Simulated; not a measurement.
# CuO2Cr, r2SCANh: a self-consistent calculation at fixed positions

Program: an electronic-structure code (development build), plane waves with its own PAW datasets. The cell is strained, with displaced atoms. It was generated, and needn't be a real material.

## Input

Lengths are in Å, energies in eV and positions fractional. Keys for the starting density, mixing and convergence are left out.

```yaml
crystal:
  lattice:
    - [3.103835, -0.0221, 0.003968]
    - [-1.571057, 2.659853, 0.005791]
    - [0.020366, -1.748654, 5.784368]
  atoms:
    - { symbol: Cu, position: [0.974196, 0.958486, 0.004952], spin: 1.0 }
    - { symbol: O, position: [0.127493, 0.273979, 0.349432] }
    - { symbol: O, position: [0.827867, 0.768775, 0.677753] }
    - { symbol: Cr, position: [0.47599, 0.982157, 0.526818], spin: -3.0 }
kpoints:
  mp_grid: { grid: [4, 4, 2], shift: [0, 0, 0] }
magnetization:
  spin_polarized: true
scf:
  occupations: { method: gaussian, width: 0.1355 }
hamiltonian:
  pseudopotentials: { kind: paw }
  xc: r2scanh
basis:
  ecutwfc: 500
```

## Result

The hybrid ran on the mesh above. Its free energy and density were then corrected to a 7×7×3 mesh, by adding the change that an r2SCAN run showed between the two meshes.

- Free energy: -11150.5642 eV per cell, -2787.6411 eV per atom (its zero depends on the PAW datasets)
- Valence electrons: 45
- k-points at the start of the run: 20
- Spin: collinear
- Total spin moment of the cell: about -3.0 μB

Electrons near each atom are the smooth valence density's integral over a sphere (radii in Å: Cu 1.40, O 0.95, Cr 1.40). The spheres may overlap, only waves up to 11 Å⁻¹ are summed, and the values aren't ionic charges. The spin moments are the program's own, from other spheres that don't overlap.

| Atom | Electrons | Spin moment, μB |
|---|---|---|
| Cu 1 | 18.57 | 0.00 |
| O 2 | 5.75 | 0.00 |
| O 3 | 5.82 | -0.01 |
| Cr 4 | 13.96 | -2.37 |

Long-wave Fourier components of the smooth valence density, as the integral over the cell of the density times exp(-iG·r), in electrons:

| h k l | d, Å | Re | Im |
|---|---|---|---|
| 0 0 1 | 5.790 | -0.30 | 1.96 |
| 0 0 2 | 2.895 | 18.8 | -3.15 |
| 1 -1 0 | 2.663 | 11.5 | 0.12 |
| 1 0 0 | 2.633 | 9.88 | 1.62 |
| 0 1 -1 | 2.616 | 12.0 | 1.20 |
| 1 -1 1 | 2.573 | 22.5 | -2.63 |
| 1 0 -1 | 2.541 | 24.0 | 5.85 |
| 0 1 0 | 2.538 | 21.0 | 4.38 |
| 1 -1 -1 | 2.290 | 13.8 | -1.66 |
| 1 0 1 | 2.274 | 12.9 | 1.13 |
| 0 1 -2 | 2.255 | 12.4 | 7.00 |
| 1 -1 2 | 2.128 | -0.82 | -0.47 |
| 0 1 1 | 2.112 | -0.74 | 4.35 |
| 1 0 -2 | 2.107 | -0.69 | -2.63 |

This state isn't known to be the ground state. The atoms' spin moments are those before the correction to the finer mesh. A hybrid can settle in a wrong state on a partly filled d or f shell, so these values are doubtful.
